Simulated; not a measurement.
# F6BaKRh, r2SCAN: a self-consistent calculation at fixed positions

Program: an electronic-structure code (development build), plane waves with its own PAW datasets. The cell is a crystal's, with a point defect. It was generated, and needn't be a real material.

## Input

Lengths are in Å, energies in eV and positions fractional. Keys for the starting density, mixing and convergence are left out.

```yaml
crystal:
  lattice:
    - [6.109441, -0.049886, 0.000567]
    - [-3.097923, 4.893569, -0.042613]
    - [0.000456, -0.039267, 4.660723]
  atoms:
    - { symbol: F, position: [0.185187, 0.856239, 0.211248] }
    - { symbol: F, position: [0.147994, 0.31736, 0.242826] }
    - { symbol: F, position: [0.674843, 0.8301, 0.244763] }
    - { symbol: F, position: [0.837957, 0.172984, 0.796131] }
    - { symbol: F, position: [0.321459, 0.162692, 0.78654] }
    - { symbol: F, position: [0.844473, 0.689621, 0.785946] }
    - { symbol: Ba, position: [0.333887, 0.665411, 0.701293] }
    - { symbol: K, position: [0.635643, 0.305406, 0.303053] }
    - { symbol: Rh, position: [0.009718, 0.986975, 0.035597] }
kpoints:
  mp_grid: { grid: [4, 4, 4], shift: [0.5, 0.5, 0.5] }
magnetization:
  spin_polarized: false
scf:
  occupations: { method: fermi_dirac, width: 0.0852 }
  lower_state_search: "off"
hamiltonian:
  pseudopotentials: { kind: paw }
  xc: r2scan
basis:
  ecutwfc: 500
```

## Result

- Free energy: -18788.8190 eV per cell, -2087.6466 eV per atom (its zero depends on the PAW datasets)
- Energy extrapolated to zero smearing: -18788.8190 eV per cell
- Valence electrons: 78
- k-points at the start of the run: 32
- Spin: not polarised

Electrons near each atom are the smooth valence density's integral over a sphere (radii in Å: F 0.96, Ba 1.40, K 1.40, Rh 1.40). The spheres may overlap, only waves up to 11 Å⁻¹ are summed, and the values aren't ionic charges.

| Atom | Electrons |
|---|---|
| F 1 | 6.82 |
| F 2 | 6.79 |
| F 3 | 6.73 |
| F 4 | 6.70 |
| F 5 | 6.73 |
| F 6 | 6.80 |
| Ba 7 | 7.27 |
| K 8 | 7.82 |
| Rh 9 | 17.17 |

Long-wave Fourier components of the smooth valence density, as its integral over the cell times exp(-iG·r), in electrons:

| h k l | d, Å | Re | Im |
|---|---|---|---|
| 1 -1 0 | 5.215 | 15.0 | -2.35 |
| 1 0 0 | 5.135 | 13.9 | -1.38 |
| 0 1 0 | 4.868 | 16.7 | -0.47 |
| 0 0 1 | 4.660 | 16.0 | -4.01 |
| 1 -1 1 | 3.491 | 14.0 | -4.79 |
| 1 0 -1 | 3.467 | 16.5 | -0.48 |
| 1 -1 -1 | 3.459 | 11.8 | -0.78 |
| 1 0 1 | 3.436 | 13.0 | -1.47 |
| 0 1 -1 | 3.395 | 13.6 | 4.37 |
| 0 1 1 | 3.338 | 14.7 | -1.98 |
| 2 -1 0 | 3.054 | 7.94 | 0.22 |
| 1 -2 0 | 2.886 | 7.32 | -5.40 |
| 1 1 0 | 2.846 | 7.01 | -0.17 |
| 2 -2 0 | 2.607 | -8.43 | -1.66 |

This state isn't known to be the ground state.
